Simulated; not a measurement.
# H10Tm2, PBE: a self-consistent calculation at fixed positions

Program: an electronic-structure code (development build), plane waves with its own PAW datasets. The cell is a known structure type with other elements put in, then strained and with its atoms displaced. It was generated, and needn't be a real material.

## Input

Lengths are in Å, energies in eV and positions fractional. Keys for the starting density, mixing and convergence are left out.

```yaml
crystal:
  lattice:
    - [4.510423, -0.012205, -0.020491]
    - [-2.265781, 3.993239, -0.041889]
    - [-0.033845, -0.099434, 7.570994]
  atoms:
    - { symbol: H, position: [0.358661, 0.693158, 0.648134] }
    - { symbol: H, position: [0.662228, 0.328844, 0.152673] }
    - { symbol: H, position: [0.118187, 0.809241, 0.925808] }
    - { symbol: H, position: [0.290409, 0.128971, 0.471396] }
    - { symbol: H, position: [0.178132, 0.319595, 0.920489] }
    - { symbol: H, position: [0.81438, 0.165655, 0.431792] }
    - { symbol: H, position: [0.621415, 0.841177, 0.940763] }
    - { symbol: H, position: [0.806779, 0.669422, 0.419614] }
    - { symbol: H, position: [0.02118, 0.053475, 0.150322] }
    - { symbol: H, position: [0.95497, 0.9845, 0.68238] }
    - { symbol: Tm, position: [0.34946, 0.647688, 0.233136] }
    - { symbol: Tm, position: [0.681098, 0.338437, 0.754845] }
kpoints:
  mp_grid: { grid: [5, 5, 3], shift: [0.5, 0.5, 0.0] }
magnetization:
  spin_polarized: false
scf:
  occupations: { method: fermi_dirac }
  lower_state_search: "off"
hamiltonian:
  pseudopotentials: { kind: paw }
  xc: pbe
basis:
  ecutwfc: 420
```

## Result

- Free energy: -25973.7263 eV per cell, -2164.4772 eV per atom (its zero depends on the PAW datasets)
- Energy extrapolated to zero smearing: -25973.3768 eV per cell
- Valence electrons: 56
- k-points at the start of the run: 38
- Spin: not polarised

Electrons near each atom are the smooth valence density's integral over a sphere (radii in Å: H 0.66, Tm 1.40). The spheres may overlap, only waves up to 11 Å⁻¹ are summed, and the values aren't ionic charges.

| Atom | Electrons |
|---|---|
| H 1 | 0.51 |
| H 2 | 0.53 |
| H 3 | 0.51 |
| H 4 | 0.48 |
| H 5 | 0.51 |
| H 6 | 0.49 |
| H 7 | 0.51 |
| H 8 | 0.51 |
| H 9 | 0.51 |
| H 10 | 0.49 |
| Tm 11 | 20.59 |
| Tm 12 | 20.59 |

Long-wave Fourier components of the smooth valence density, as its integral over the cell times exp(-iG·r), in electrons:

| h k l | d, Å | Re | Im |
|---|---|---|---|
| 0 0 1 | 7.569 | 2.99 | 0.39 |
| 0 1 0 | 3.986 | -18.4 | -0.89 |
| 1 -1 0 | 3.935 | -13.5 | 2.49 |
| 1 0 0 | 3.916 | -16.6 | 1.95 |
| 0 0 2 | 3.784 | -32.9 | -2.15 |
| 0 1 -1 | 3.566 | -28.0 | -0.26 |
| 1 0 -1 | 3.508 | 26.4 | -4.28 |
| 1 -1 1 | 3.498 | 28.1 | -2.53 |
| 0 1 1 | 3.489 | 24.7 | 2.58 |
| 1 -1 -1 | 3.484 | -29.6 | 5.91 |
| 1 0 1 | 3.449 | -28.3 | 1.22 |
| 0 1 -2 | 2.781 | 14.1 | -0.18 |
| 1 0 -2 | 2.750 | 18.1 | -3.71 |
| 1 -1 2 | 2.735 | 16.3 | -1.17 |

This state isn't known to be the ground state.
